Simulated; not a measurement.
# F6KYCs2, r2SCANh: a self-consistent calculation at fixed positions

Program: an electronic-structure code (development build), plane waves with its own PAW datasets. The cell is strained, with displaced atoms. It was generated, and needn't be a real material.

## Input

Lengths are in Å, energies in eV and positions fractional. Keys for the starting density, mixing and convergence are left out.

```yaml
crystal:
  lattice:
    - [-0.000927, 4.785042, 4.785676]
    - [4.783798, 0.000545, 4.784204]
    - [4.78357, 4.783342, 0.000773]
  atoms:
    - { symbol: F, position: [0.777884, 0.220535, 0.223019] }
    - { symbol: F, position: [0.223951, 0.772342, 0.223665] }
    - { symbol: F, position: [0.229825, 0.772465, 0.773559] }
    - { symbol: F, position: [0.771783, 0.228003, 0.772384] }
    - { symbol: F, position: [0.215799, 0.222142, 0.775593] }
    - { symbol: F, position: [0.76989, 0.781656, 0.223145] }
    - { symbol: K, position: [0.495624, 0.503552, 0.498485] }
    - { symbol: "Y", position: [0.996325, 0.994781, 0.006737] }
    - { symbol: Cs, position: [0.251575, 0.252189, 0.24878] }
    - { symbol: Cs, position: [0.744423, 0.753705, 0.753948] }
kpoints:
  mp_grid: { grid: [2, 2, 2], shift: [0, 0, 0] }
magnetization:
  spin_polarized: false
scf:
  occupations: { method: fermi_dirac }
hamiltonian:
  pseudopotentials: { kind: paw }
  xc: r2scanh
basis:
  ecutwfc: 500
```

## Result

The hybrid ran on the mesh above. Its free energy and density were then corrected to a 3×3×3 mesh, by adding the change that an r2SCAN run showed between the two meshes.

- Free energy: -21650.0426 eV per cell, -2165.0043 eV per atom (its zero depends on the PAW datasets)
- Valence electrons: 80
- k-points at the start of the run: 8
- Spin: not polarised

Electrons near each atom are the smooth valence density's integral over a sphere (radii in Å: F 0.96, K 1.40, Y 1.40, Cs 1.40). The spheres may overlap, only waves up to 11 Å⁻¹ are summed, and the values aren't ionic charges.

| Atom | Electrons |
|---|---|
| F 1 | 6.76 |
| F 2 | 6.76 |
| F 3 | 6.75 |
| F 4 | 6.74 |
| F 5 | 6.75 |
| F 6 | 6.76 |
| K 7 | 7.85 |
| Y 8 | 9.16 |
| Cs 9 | 6.67 |
| Cs 10 | 6.67 |

Long-wave Fourier components of the smooth valence density, as its integral over the cell times exp(-iG·r), in electrons:

| h k l | d, Å | Re | Im |
|---|---|---|---|
| 1 0 0 | 5.526 | 6.99 | 0.06 |
| 1 1 1 | 5.524 | 8.03 | 0.19 |
| 0 1 0 | 5.524 | 7.57 | 0.42 |
| 0 0 1 | 5.523 | 7.53 | -0.32 |
| 1 1 0 | 4.785 | 17.3 | 0.25 |
| 0 1 1 | 4.784 | 17.2 | -0.22 |
| 1 0 1 | 4.784 | 17.1 | 0.21 |
| 2 1 1 | 3.384 | 8.49 | -1.09 |
| 1 0 -1 | 3.383 | 8.33 | 0.59 |
| 1 -1 0 | 3.383 | 8.16 | 1.49 |
| 1 2 1 | 3.383 | 8.60 | -0.35 |
| 1 1 2 | 3.382 | 8.32 | -0.35 |
| 0 1 -1 | 3.382 | 8.32 | 0.66 |
| 2 1 0 | 2.886 | -1.86 | -0.18 |

This state isn't known to be the ground state.
